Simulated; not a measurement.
# Ge2Pd2La, PBE with spin-orbit coupling: a self-consistent calculation at fixed positions

Program: an electronic-structure code (development build), plane waves with its own PAW datasets. The cell is a known structure type with other elements put in, at an estimated volume. It was generated, and needn't be a real material.

## Input

Lengths are in Å, energies in eV and positions fractional. Keys for the starting density, mixing and convergence are left out.

```yaml
crystal:
  lattice:
    - [0.0, 4.277232, 0.0]
    - [4.277232, 0.0, 0.0]
    - [2.138616, 2.138616, -4.902789]
  atoms:
    - { symbol: Ge, position: [0.375, 0.375, 0.25] }
    - { symbol: Ge, position: [0.625, 0.625, 0.75] }
    - { symbol: Pd, position: [0.75, 0.25, 0.5], spin: 1, spin_axis: [0.37125, 0.37125, -0.85109] }
    - { symbol: Pd, position: [0.25, 0.75, 0.5], spin: 1, spin_axis: [0.37125, 0.37125, -0.85109] }
    - { symbol: La, position: [0.0, 0.0, 0.0] }
kpoints:
  mp_grid: { grid: [5, 5, 4], shift: [0.5, 0.5, 0.5] }
magnetization:
  noncollinear: true
  spin_orbit: true
scf:
  occupations: { method: fermi_dirac }
hamiltonian:
  pseudopotentials: { kind: paw_fr }
  xc: pbe
basis:
  ecutwfc: 420
```

## Result

- Free energy: -28799.3139 eV per cell, -5759.8628 eV per atom (its zero depends on the PAW datasets)
- Energy extrapolated to zero smearing: -28799.2708 eV per cell
- Valence electrons: 75
- k-points at the start of the run: 30
- Spin: spinor wavefunctions, with every site's spin moment under 0.01 μB

Electrons near each atom are the smooth valence density's integral over a sphere (radii in Å: Ge 1.40, Pd 1.40, La 1.40). The spheres may overlap, only waves up to 11 Å⁻¹ are summed, and the values aren't ionic charges.

| Atom | Electrons |
|---|---|
| Ge 1 | 13.39 |
| Ge 2 | 13.39 |
| Pd 3 | 17.61 |
| Pd 4 | 17.61 |
| La 5 | 8.21 |

Long-wave Fourier components of the smooth valence density, as its integral over the cell times exp(-iG·r), in electrons:

| h k l | d, Å | Re | Im |
|---|---|---|---|
| 0 0 1 | 4.903 | -23.0 | 0.00 |
| 0 1 0 | 3.921 | -9.78 | 0.00 |
| 0 1 1 | 3.921 | -9.78 | 0.00 |
| 1 0 0 | 3.921 | -9.78 | 0.00 |
| 1 0 1 | 3.921 | -9.78 | 0.00 |
| 1 1 1 | 3.025 | -0.05 | 0.00 |
| 1 -1 0 | 3.025 | -0.04 | 0.00 |
| 0 1 2 | 2.597 | 15.5 | 0.00 |
| 0 1 -1 | 2.597 | 15.5 | 0.00 |
| 1 0 2 | 2.597 | 15.5 | 0.00 |
| 1 0 -1 | 2.597 | 15.5 | 0.00 |
| 1 1 0 | 2.574 | 23.2 | 0.00 |
| 1 1 2 | 2.574 | 23.2 | 0.00 |
| 1 -1 1 | 2.574 | 23.2 | 0.00 |

This state isn't known to be the ground state.
